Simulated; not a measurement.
# SC2O2, PBE: a self-consistent calculation at fixed positions

Program: an electronic-structure code (development build), plane waves with its own PAW datasets. The system is an isolated atom, molecule or cluster in a periodic box.

## Input

Lengths are in Å, energies in eV and positions fractional. Keys for the starting density, mixing and convergence are left out.

```yaml
crystal:
  lattice:
    - [14.921925, 0.0, 0.0]
    - [0.0, 11.355614, 0.0]
    - [0.0, 0.0, 10.636219]
  atoms:
    - { symbol: S, position: [0.495054988, 0.504327661, 0.501332307], spin: 1.0 }
    - { symbol: C, position: [0.39294327, 0.453030901, 0.471271734] }
    - { symbol: O, position: [0.324815867, 0.427707771, 0.463508842] }
    - { symbol: C, position: [0.597772779, 0.53441298, 0.520825566] }
    - { symbol: O, position: [0.675184133, 0.572292229, 0.536491158] }
kpoints:
  mp_grid: { grid: [1, 1, 1], shift: [0.0, 0.0, 0.0] }
magnetization:
  spin_polarized: true
scf:
  occupations: { method: fermi_dirac }
hamiltonian:
  pseudopotentials: { kind: paw }
  xc: pbe
basis:
  ecutwfc: 420
total_charge: -1
```

## Result

- Free energy: -2533.2093 eV per cell, -506.6419 eV per atom (its zero depends on the PAW datasets)
- Energy extrapolated to zero smearing: -2533.1029 eV per cell
- Valence electrons: 27
- k-points at the start of the run: 1
- Spin: collinear
- Total spin moment of the cell: about 0.7 μB

Electrons near each atom are the smooth valence density's integral over a sphere (radii in Å: S 1.32, C 1.06, O 0.95). The spheres may overlap, only waves up to 11 Å⁻¹ are summed, and the values aren't ionic charges. The spin moments are the program's own, from other spheres that don't overlap.

| Atom | Electrons | Spin moment, μB |
|---|---|---|
| S 1 | 6.42 | 0.00 |
| C 2 | 5.67 | 0.03 |
| O 3 | 6.19 | 0.04 |
| C 4 | 4.81 | 0.07 |
| O 5 | 5.84 | 0.06 |

Long-wave Fourier components of the smooth valence density, as its integral over the cell times exp(-iG·r), in electrons:

| h k l | d, Å | Re | Im |
|---|---|---|---|
| 1 0 0 | 14.922 | -17.6 | -0.29 |
| 0 1 0 | 11.356 | -24.1 | -0.08 |
| 0 0 1 | 10.636 | -25.0 | -0.11 |
| 1 1 0 | 9.037 | 10.5 | 0.20 |
| 1 -1 0 | 9.037 | 22.0 | 0.17 |
| 1 0 1 | 8.661 | 13.6 | 0.28 |
| 1 0 -1 | 8.661 | 19.8 | 0.14 |
| 0 1 1 | 7.763 | 21.2 | 0.17 |
| 0 1 -1 | 7.763 | 24.1 | -0.02 |
| 2 0 0 | 7.461 | 0.56 | 0.33 |
| 1 1 1 | 6.887 | -6.25 | -0.21 |
| 1 1 -1 | 6.887 | -13.2 | -0.19 |
| 1 -1 1 | 6.887 | -18.7 | -0.26 |
| 1 -1 -1 | 6.887 | -22.7 | -0.05 |

This state isn't known to be the ground state.
